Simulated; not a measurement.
# Si2, a composed functional: a self-consistent calculation at fixed positions

Program: an electronic-structure code (development build), plane waves with its own PAW datasets. The cell is a crystal's, with a point defect. It was generated, and needn't be a real material.

## Input

Lengths are in Å, energies in eV and positions fractional. Keys for the starting density, mixing and convergence are left out.

```yaml
crystal:
  lattice:
    - [3.873666, -0.008501, -0.100744]
    - [-1.944195, 3.383684, 0.088628]
    - [-0.108333, 0.047501, 4.280889]
  atoms:
    - { symbol: Si, position: [0.330081, 0.65998, 0.497383] }
    - { symbol: Si, position: [0.657975, 0.359363, 0.50007] }
kpoints:
  mp_grid: { grid: [5, 5, 4], shift: [0.0, 0.5, 0.5] }
magnetization:
  spin_polarized: false
scf:
  occupations: { method: fermi_dirac }
  lower_state_search: "off"
hamiltonian:
  pseudopotentials: { kind: paw }
  xc: { exchange: { b88: 0.36, slater: 0.64 }, correlation: lda }
basis:
  ecutwfc: 420
```

## Result

- Free energy: -1247.7095 eV per cell, -623.8547 eV per atom (its zero depends on the PAW datasets)
- Energy extrapolated to zero smearing: -1247.7021 eV per cell
- Valence electrons: 8
- k-points at the start of the run: 50
- Spin: not polarised

Electrons near each atom are the smooth valence density's integral over a sphere (radii in Å: Si 1.40). The spheres may overlap, only waves up to 11 Å⁻¹ are summed, and the values aren't ionic charges.

| Atom | Electrons |
|---|---|
| Si 1 | 3.54 |
| Si 2 | 3.54 |

Long-wave Fourier components of the smooth valence density, as its integral over the cell times exp(-iG·r), in electrons:

| h k l | d, Å | Re | Im |
|---|---|---|---|
| 0 0 1 | 4.276 | -4.17 | -0.03 |
| 0 1 0 | 3.379 | -1.74 | 0.11 |
| 1 -1 0 | 3.363 | -1.11 | -0.11 |
| 1 0 0 | 3.353 | -1.49 | -0.06 |
| 1 -1 -1 | 2.718 | 0.64 | 0.06 |
| 1 0 -1 | 2.682 | 0.83 | 0.02 |
| 0 1 1 | 2.680 | 0.94 | -0.05 |
| 0 1 -1 | 2.623 | 0.85 | -0.06 |
| 1 0 1 | 2.597 | 0.72 | 0.03 |
| 1 -1 1 | 2.575 | 0.55 | 0.06 |
| 0 0 2 | 2.138 | 0.58 | 0.01 |
| 1 -2 0 | 1.950 | -0.17 | -0.03 |
| 1 1 0 | 1.944 | -0.10 | 0.00 |
| 2 -1 0 | 1.935 | -0.26 | -0.04 |

This state isn't known to be the ground state.
